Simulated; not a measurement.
# NbPt3, PBE: a self-consistent calculation at fixed positions

Program: an electronic-structure code (development build), plane waves with its own PAW datasets. The cell is a known structure type with other elements put in, then strained and with its atoms displaced. It was generated, and needn't be a real material.

## Input

Lengths are in Å, energies in eV and positions fractional. Keys for the starting density, mixing and convergence are left out.

```yaml
crystal:
  lattice:
    - [0.001132, 3.995207, 0.006017]
    - [4.105665, 0.001132, 0.040864]
    - [2.01189, 1.992058, -4.033114]
  atoms:
    - { symbol: Nb, position: [0.031101, 0.956868, 0.045422] }
    - { symbol: Pt, position: [0.763319, 0.215764, 0.509938] }
    - { symbol: Pt, position: [0.257555, 0.746586, 0.478518] }
    - { symbol: Pt, position: [0.458518, 0.450704, 0.045237] }
kpoints:
  mp_grid: { grid: [5, 5, 5], shift: [0.0, 0.0, 0.5] }
magnetization:
  spin_polarized: false
scf:
  occupations: { method: fermi_dirac }
  lower_state_search: "off"
hamiltonian:
  pseudopotentials: { kind: paw }
  xc: pbe
basis:
  ecutwfc: 420
```

## Result

- Free energy: -42123.3362 eV per cell, -10530.8340 eV per atom (its zero depends on the PAW datasets)
- Energy extrapolated to zero smearing: -42123.3061 eV per cell
- Valence electrons: 67
- k-points at the start of the run: 63
- Spin: not polarised

Electrons near each atom are the smooth valence density's integral over a sphere (radii in Å: Nb 1.40, Pt 1.40). The spheres may overlap, only waves up to 11 Å⁻¹ are summed, and the values aren't ionic charges.

| Atom | Electrons |
|---|---|
| Nb 1 | 11.35 |
| Pt 2 | 17.05 |
| Pt 3 | 17.11 |
| Pt 4 | 17.12 |

Long-wave Fourier components of the smooth valence density, as the integral over the cell of the density times exp(-iG·r), in electrons:

| h k l | d, Å | Re | Im |
|---|---|---|---|
| 0 0 1 | 4.056 | -5.43 | -7.26 |
| 0 1 0 | 3.693 | -1.80 | -1.40 |
| 0 1 1 | 3.633 | -4.49 | -0.45 |
| 1 0 0 | 3.588 | -3.80 | -4.83 |
| 1 0 1 | 3.580 | -8.36 | -3.39 |
| 1 1 1 | 2.864 | -4.49 | -0.27 |
| 1 -1 0 | 2.862 | -4.23 | 0.38 |
| 1 1 0 | 2.357 | 28.1 | 5.66 |
| 1 -1 1 | 2.352 | 27.0 | -8.31 |
| 1 -1 -1 | 2.326 | 28.2 | -2.50 |
| 1 1 2 | 2.322 | 28.0 | -0.23 |
| 0 1 -1 | 2.279 | -5.66 | -2.17 |
| 1 0 -1 | 2.242 | -0.82 | -3.74 |
| 0 1 2 | 2.237 | -4.65 | 0.29 |

This state isn't known to be the ground state.
